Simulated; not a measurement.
# ReBa2O6Ca, r2SCAN: a self-consistent calculation at fixed positions

Program: an electronic-structure code (development build), plane waves with its own PAW datasets. The cell is a slab in vacuum. It was generated, and needn't be a real material.

## Input

Lengths are in Å, energies in eV and positions fractional. Keys for the starting density, mixing and convergence are left out.

```yaml
crystal:
  lattice:
    - [8.696322, 0.0, 0.0]
    - [-0.346366, -6.225783, 0.0]
    - [0.0, 0.0, 18.77467366]
  atoms:
    - { symbol: Re, position: [0.12288, 0.124948, 0.46574087] }
    - { symbol: Ba, position: [0.874623, 0.623988, 0.45361391] }
    - { symbol: Ba, position: [0.391895, 0.632928, 0.4625575] }
    - { symbol: O, position: [0.154069, 0.343692, 0.54071189] }
    - { symbol: O, position: [0.381381, 0.121698, 0.45273756] }
    - { symbol: O, position: [0.609604, 0.368906, 0.54252267] }
    - { symbol: O, position: [0.883072, 0.142699, 0.4761269] }
    - { symbol: O, position: [0.12788, 0.860492, 0.54296158] }
    - { symbol: O, position: [0.61363, 0.836141, 0.54726244] }
    - { symbol: Ca, position: [0.622611, 0.13001, 0.46516375] }
kpoints:
  mp_grid: { grid: [2, 3, 1], shift: [0.5, 0.0, 0.0] }
magnetization:
  spin_polarized: false
scf:
  occupations: { method: fermi_dirac, width: 0.0161 }
  lower_state_search: "off"
hamiltonian:
  pseudopotentials: { kind: paw }
  xc: r2scan
efield:
  axis: 3
  dipole_correction: true
basis:
  ecutwfc: 500
```

## Result

- Free energy: -28034.4578 eV per cell, -2803.4458 eV per atom (its zero depends on the PAW datasets)
- Energy extrapolated to zero smearing: -28034.4517 eV per cell
- Valence electrons: 81
- k-points at the start of the run: 3
- Spin: not polarised

Electrons near each atom are the smooth valence density's integral over a sphere (radii in Å: Re 1.40, Ba 1.40, O 0.95, Ca 1.40). The spheres may overlap, only waves up to 11 Å⁻¹ are summed, and the values aren't ionic charges.

| Atom | Electrons |
|---|---|
| Re 1 | 13.21 |
| Ba 2 | 7.26 |
| Ba 3 | 7.29 |
| O 4 | 5.44 |
| O 5 | 5.53 |
| O 6 | 5.40 |
| O 7 | 5.52 |
| O 8 | 5.35 |
| O 9 | 5.35 |
| Ca 10 | 8.83 |

Long-wave Fourier components of the smooth valence density, as the integral over the cell of the density times exp(-iG·r), in electrons:

| h k l | d, Å | Re | Im |
|---|---|---|---|
| 0 0 1 | 18.775 | -77.1 | -6.01 |
| 0 0 2 | 9.387 | 66.5 | 10.6 |
| 1 0 0 | 8.683 | 0.99 | -4.15 |
| 1 0 1 | 7.881 | -1.82 | 2.95 |
| 1 0 -1 | 7.881 | -0.21 | 4.88 |
| 1 0 2 | 6.374 | 2.52 | -1.63 |
| 1 0 -2 | 6.374 | -0.23 | -4.91 |
| 0 0 3 | 6.258 | -51.4 | -13.2 |
| 0 1 0 | 6.226 | 12.1 | -12.9 |
| 0 1 1 | 5.909 | -14.6 | 10.2 |
| 0 1 -1 | 5.909 | -8.91 | 15.0 |
| 1 -1 0 | 5.198 | 6.48 | -0.63 |
| 0 1 2 | 5.188 | 16.2 | -7.15 |
| 0 1 -2 | 5.188 | 5.35 | -16.5 |

This state isn't known to be the ground state.
